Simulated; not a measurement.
# Ni3Al, r2SCAN: a self-consistent calculation at fixed positions

Program: an electronic-structure code (development build), plane waves with its own PAW datasets. The cell is a known structure type with other elements put in, then strained and with its atoms displaced. It was generated, and needn't be a real material.

## Input

Lengths are in Å, energies in eV and positions fractional. Keys for the starting density, mixing and convergence are left out.

```yaml
crystal:
  lattice:
    - [3.647318, 0.01743, 0.007004]
    - [0.01743, 3.640693, 0.002488]
    - [0.007004, 0.002488, 3.669668]
  atoms:
    - { symbol: Ni, position: [0.996855, 0.518035, 0.458418] }
    - { symbol: Ni, position: [0.47706, 0.013714, 0.571456] }
    - { symbol: Ni, position: [0.569646, 0.511958, 0.00921] }
    - { symbol: Al, position: [0.011944, 0.004041, 0.982851] }
kpoints:
  mp_grid: { grid: [5, 5, 5], shift: [0.5, 0.5, 0.0] }
magnetization:
  spin_polarized: false
scf:
  occupations: { method: fermi_dirac }
  lower_state_search: "off"
hamiltonian:
  pseudopotentials: { kind: paw }
  xc: r2scan
basis:
  ecutwfc: 500
```

## Result

- Free energy: -18077.0899 eV per cell, -4519.2725 eV per atom (its zero depends on the PAW datasets)
- Energy extrapolated to zero smearing: -18077.0168 eV per cell
- Valence electrons: 57
- k-points at the start of the run: 63
- Spin: not polarised

Electrons near each atom are the smooth valence density's integral over a sphere (radii in Å: Ni 1.38, Al 1.40). The spheres may overlap, only waves up to 11 Å⁻¹ are summed, and the values aren't ionic charges.

| Atom | Electrons |
|---|---|
| Ni 1 | 17.85 |
| Ni 2 | 17.83 |
| Ni 3 | 17.86 |
| Al 4 | 2.51 |

Long-wave Fourier components of the smooth valence density, as its integral over the cell times exp(-iG·r), in electrons:

| h k l | d, Å | Re | Im |
|---|---|---|---|
| 0 0 1 | 3.670 | -11.9 | 1.89 |
| 1 0 0 | 3.647 | -12.3 | 4.37 |
| 0 1 0 | 3.641 | -13.7 | 1.50 |
| 1 0 1 | 2.592 | -10.9 | -1.27 |
| 1 1 0 | 2.589 | -14.0 | -5.78 |
| 0 1 1 | 2.586 | -10.6 | 10.0 |
| 0 1 -1 | 2.583 | -12.4 | -8.93 |
| 1 0 -1 | 2.582 | -13.3 | 14.7 |
| 1 -1 0 | 2.564 | -12.7 | -9.01 |
| 1 1 1 | 2.119 | 30.0 | -8.27 |
| 1 1 -1 | 2.112 | 29.5 | -3.27 |
| 1 -1 1 | 2.104 | 30.5 | -2.63 |
| 1 -1 -1 | 2.100 | 29.5 | 2.19 |
| 0 0 2 | 1.835 | 23.9 | -3.89 |

This state isn't known to be the ground state.
